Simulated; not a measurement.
# ThN, r2SCAN: a self-consistent calculation at fixed positions

Program: an electronic-structure code (development build), plane waves with its own PAW datasets. The cell is a known structure type with other elements put in, at an estimated volume. It was generated, and needn't be a real material.

## Input

Lengths are in Å, energies in eV and positions fractional. Keys for the starting density, mixing and convergence are left out.

```yaml
crystal:
  lattice:
    - [0.0, 2.533546, 2.533546]
    - [2.533546, 0.0, 2.533546]
    - [2.533546, 2.533546, 0.0]
  atoms:
    - { symbol: Th, position: [0.5, 0.5, 0.5] }
    - { symbol: "N", position: [0.0, 0.0, 0.0] }
kpoints:
  mp_grid: { grid: [6, 6, 6], shift: [0.0, 0.0, 0.0] }
magnetization:
  spin_polarized: false
scf:
  occupations: { method: cold, width: 0.1081 }
  lower_state_search: "off"
hamiltonian:
  pseudopotentials: { kind: paw }
  xc: r2scan
basis:
  ecutwfc: 500
```

## Result

- Free energy: -13632.8031 eV per cell, -6816.4015 eV per atom (its zero depends on the PAW datasets)
- Energy extrapolated to zero smearing: -13632.8025 eV per cell
- Valence electrons: 17
- k-points at the start of the run: 16
- Spin: not polarised

Electrons near each atom are the smooth valence density's integral over a sphere (radii in Å: Th 1.40, N 1.02). The spheres may overlap, only waves up to 11 Å⁻¹ are summed, and the values aren't ionic charges.

| Atom | Electrons |
|---|---|
| Th 1 | 8.73 |
| N 2 | 4.95 |

Long-wave Fourier components of the smooth valence density, as its integral over the cell times exp(-iG·r), in electrons:

| h k l | d, Å | Re | Im |
|---|---|---|---|
| 0 0 1 | 2.925 | -0.22 | 0.00 |
| 0 1 0 | 2.925 | -0.22 | 0.00 |
| 1 0 0 | 2.925 | -0.22 | 0.00 |
| 1 1 1 | 2.925 | -0.22 | 0.00 |
| 0 1 1 | 2.534 | 5.56 | 0.00 |
| 1 0 1 | 2.534 | 5.56 | 0.00 |
| 1 1 0 | 2.534 | 5.56 | 0.00 |
| 0 1 -1 | 1.792 | 2.08 | 0.00 |
| 1 0 -1 | 1.792 | 2.08 | 0.00 |
| 1 1 2 | 1.792 | 2.08 | 0.00 |
| 1 2 1 | 1.792 | 2.08 | 0.00 |
| 1 -1 0 | 1.792 | 2.08 | 0.00 |
| 2 1 1 | 1.792 | 2.08 | 0.00 |
| 0 1 2 | 1.528 | 1.18 | 0.00 |

This state isn't known to be the ground state.
